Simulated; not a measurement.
# Ni2F4, B3LYP: a self-consistent calculation at fixed positions

Program: an electronic-structure code (development build), plane waves with its own PAW datasets. The cell is strained, with displaced atoms. It was generated, and needn't be a real material.

## Input

Lengths are in Å, energies in eV and positions fractional. Keys for the starting density, mixing and convergence are left out.

```yaml
crystal:
  lattice:
    - [4.649125, -0.031011, -0.003273]
    - [-0.031011, 4.647961, -0.037169]
    - [-0.002171, -0.024651, 3.103119]
  atoms:
    - { symbol: Ni, position: [0.062647, 0.04932, 0.998676], spin: 2.0 }
    - { symbol: Ni, position: [0.529686, 0.515294, 0.452427], spin: -2.0 }
    - { symbol: F, position: [0.312773, 0.277143, 0.026858], spin: 0.0 }
    - { symbol: F, position: [0.171569, 0.826234, 0.499272], spin: 0.0 }
    - { symbol: F, position: [0.736432, 0.713184, 0.952311], spin: 0.0 }
    - { symbol: F, position: [0.769397, 0.173618, 0.516305], spin: 0.0 }
kpoints:
  mp_grid: { grid: [4, 4, 6], shift: [0, 0, 0] }
magnetization:
  spin_polarized: true
scf:
  occupations: { method: fermi_dirac }
hamiltonian:
  pseudopotentials: { kind: paw }
  xc: b3lyp
basis:
  ecutwfc: 420
```

## Result

- Free energy: -14935.3054 eV per cell, -2489.2176 eV per atom (its zero depends on the PAW datasets)
- Energy extrapolated to zero smearing: -14935.3054 eV per cell
- Valence electrons: 64
- k-points at the start of the run: 52
- Spin: collinear
- Total spin moment of the cell: about 0.0 μB

Electrons near each atom are the smooth valence density's integral over a sphere (radii in Å: Ni 1.38, F 0.96). The spheres may overlap, only waves up to 11 Å⁻¹ are summed, and the values aren't ionic charges. The spin moments are the program's own, from other spheres that don't overlap.

| Atom | Electrons | Spin moment, μB |
|---|---|---|
| Ni 1 | 18.81 | 1.52 |
| Ni 2 | 17.28 | -1.72 |
| F 3 | 6.99 | 0.00 |
| F 4 | 6.79 | 0.06 |
| F 5 | 6.74 | -0.06 |
| F 6 | 6.76 | 0.01 |

Long-wave Fourier components of the smooth valence density, as its integral over the cell times exp(-iG·r), in electrons:

| h k l | d, Å | Re | Im |
|---|---|---|---|
| 1 0 0 | 4.649 | -0.09 | -1.82 |
| 0 1 0 | 4.647 | 2.74 | -3.29 |
| 1 -1 0 | 3.309 | 31.0 | -6.06 |
| 1 1 0 | 3.265 | 24.7 | -9.49 |
| 0 0 1 | 3.103 | 0.33 | -2.63 |
| 0 1 -1 | 2.600 | 18.6 | -9.01 |
| 1 0 -1 | 2.583 | 20.0 | -11.3 |
| 1 0 1 | 2.579 | 15.8 | -3.38 |
| 0 1 1 | 2.562 | 15.7 | -1.41 |
| 2 0 0 | 2.324 | 4.27 | -12.8 |
| 0 2 0 | 2.324 | 7.22 | -9.58 |
| 1 -1 1 | 2.275 | 15.0 | -3.50 |
| 1 1 -1 | 2.263 | -18.2 | -1.59 |
| 1 -1 -1 | 2.252 | 15.9 | 2.71 |

This state isn't known to be the ground state.
